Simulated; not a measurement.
# ScB2Co3N, r2SCAN: a self-consistent calculation at fixed positions

Program: an electronic-structure code (development build), plane waves with its own PAW datasets. The cell is a crystal's, with a point defect. It was generated, and needn't be a real material.

## Input

Lengths are in Å, energies in eV and positions fractional. Keys for the starting density, mixing and convergence are left out.

```yaml
crystal:
  lattice:
    - [4.97855, 0.000451, 0.000545]
    - [-2.488884, 4.313692, -0.000974]
    - [0.000336, -0.000499, 3.068369]
  atoms:
    - { symbol: Sc, position: [0.995775, 0.002164, 0.987067] }
    - { symbol: B, position: [0.327542, 0.661483, 0.02893] }
    - { symbol: B, position: [0.664028, 0.336472, 0.977203] }
    - { symbol: Co, position: [0.534705, 0.038343, 0.483662] }
    - { symbol: Co, position: [0.503945, 0.486749, 0.464905] }
    - { symbol: Co, position: [0.997329, 0.505798, 0.495606] }
    - { symbol: "N", position: [0.024055, 0.607792, 0.007401] }
kpoints:
  mp_grid: { grid: [4, 4, 6], shift: [0.0, 0.0, 0.0] }
magnetization:
  spin_polarized: false
scf:
  occupations: { method: tetrahedron }
  lower_state_search: "off"
hamiltonian:
  pseudopotentials: { kind: paw }
  xc: r2scan
total_charge: -1
basis:
  ecutwfc: 500
```

## Result

- Free energy: -18215.4533 eV per cell, -2602.2076 eV per atom (its zero depends on the PAW datasets)
- Valence electrons: 74
- k-points at the start of the run: 52
- Spin: not polarised

Electrons near each atom are the smooth valence density's integral over a sphere (radii in Å: Sc 1.40, B 1.15, Co 1.39, N 1.02). The spheres may overlap, only waves up to 11 Å⁻¹ are summed, and the values aren't ionic charges.

| Atom | Electrons |
|---|---|
| Sc 1 | 9.90 |
| B 2 | 3.85 |
| B 3 | 3.56 |
| Co 4 | 17.62 |
| Co 5 | 17.63 |
| Co 6 | 19.64 |
| N 7 | 6.14 |

Long-wave Fourier components of the smooth valence density, as its integral over the cell times exp(-iG·r), in electrons:

| h k l | d, Å | Re | Im |
|---|---|---|---|
| 0 1 0 | 4.314 | -12.1 | -1.77 |
| 1 0 0 | 4.312 | -4.18 | 3.35 |
| 1 -1 0 | 4.312 | -12.0 | -4.45 |
| 0 0 1 | 3.068 | -25.5 | -4.22 |
| 0 1 -1 | 2.501 | 13.6 | 2.80 |
| 1 -1 1 | 2.500 | 13.5 | 0.31 |
| 1 0 1 | 2.500 | 17.9 | 0.40 |
| 1 0 -1 | 2.500 | 17.9 | -6.92 |
| 0 1 1 | 2.500 | 13.4 | 7.29 |
| 1 -1 -1 | 2.500 | 13.6 | 1.18 |
| 1 1 0 | 2.490 | -4.89 | 8.35 |
| 1 -2 0 | 2.490 | -2.59 | 3.17 |
| 2 -1 0 | 2.489 | -6.92 | -2.17 |
| 0 2 0 | 2.157 | 33.6 | -6.34 |

This state isn't known to be the ground state.
